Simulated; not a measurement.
# O8Nb2In2, r2SCAN: a self-consistent calculation at fixed positions

Program: an electronic-structure code (development build), plane waves with its own PAW datasets. The cell is a known structure type with other elements put in, at an estimated volume. It was generated, and needn't be a real material.

## Input

Lengths are in Å, energies in eV and positions fractional. Keys for the starting density, mixing and convergence are left out.

```yaml
crystal:
  lattice:
    - [4.885269, 0.0, 0.0]
    - [0.0, 5.840912, 0.0]
    - [-0.129721, 0.0, 5.214275]
  atoms:
    - { symbol: O, position: [0.23977, 0.11908, 0.59863] }
    - { symbol: O, position: [0.76023, 0.11908, 0.90137] }
    - { symbol: O, position: [0.76023, 0.88092, 0.40137] }
    - { symbol: O, position: [0.23977, 0.88092, 0.09863] }
    - { symbol: O, position: [0.28482, 0.39701, 0.06319] }
    - { symbol: O, position: [0.71518, 0.39701, 0.43681] }
    - { symbol: O, position: [0.71518, 0.60299, 0.93681] }
    - { symbol: O, position: [0.28482, 0.60299, 0.56319] }
    - { symbol: Nb, position: [0.5, 0.67397, 0.25] }
    - { symbol: Nb, position: [0.5, 0.32603, 0.75] }
    - { symbol: In, position: [0.0, 0.17845, 0.25] }
    - { symbol: In, position: [0.0, 0.82155, 0.75] }
kpoints:
  mp_grid: { grid: [4, 3, 4], shift: [0.5, 0.0, 0.0] }
magnetization:
  spin_polarized: false
scf:
  occupations: { method: fermi_dirac }
  lower_state_search: "off"
hamiltonian:
  pseudopotentials: { kind: paw }
  xc: r2scan
basis:
  ecutwfc: 500
```

## Result

- Free energy: -24908.8005 eV per cell, -2075.7334 eV per atom (its zero depends on the PAW datasets)
- Energy extrapolated to zero smearing: -24908.8005 eV per cell
- Valence electrons: 100
- k-points at the start of the run: 16
- Spin: not polarised

Electrons near each atom are the smooth valence density's integral over a sphere (radii in Å: O 0.95, Nb 1.40, In 1.40). The spheres may overlap, only waves up to 11 Å⁻¹ are summed, and the values aren't ionic charges.

| Atom | Electrons |
|---|---|
| O 1 | 5.77 |
| O 2 | 5.77 |
| O 3 | 5.77 |
| O 4 | 5.77 |
| O 5 | 5.78 |
| O 6 | 5.78 |
| O 7 | 5.78 |
| O 8 | 5.78 |
| Nb 9 | 11.84 |
| Nb 10 | 11.84 |
| In 11 | 11.48 |
| In 12 | 11.48 |

Long-wave Fourier components of the smooth valence density, as its integral over the cell times exp(-iG·r), in electrons:

| h k l | d, Å | Re | Im |
|---|---|---|---|
| 0 1 0 | 5.841 | -1.64 | 0.00 |
| 1 0 0 | 4.884 | -2.31 | 0.00 |
| 0 1 1 | 3.890 | 1.87 | 0.00 |
| 0 1 -1 | 3.890 | -1.87 | 0.00 |
| 1 1 0 | 3.747 | 19.4 | 0.00 |
| 1 -1 0 | 3.747 | 19.4 | 0.00 |
| 1 1 -1 | 3.071 | 24.4 | 0.00 |
| 1 -1 -1 | 3.071 | -24.4 | 0.00 |
| 1 1 1 | 3.015 | -23.6 | 0.00 |
| 1 -1 1 | 3.015 | 23.6 | 0.00 |
| 0 2 0 | 2.921 | -10.4 | 0.00 |
| 0 0 2 | 2.607 | -7.65 | 0.00 |
| 0 2 1 | 2.548 | -3.86 | 0.00 |
| 0 2 -1 | 2.548 | 3.86 | 0.00 |

This state isn't known to be the ground state.
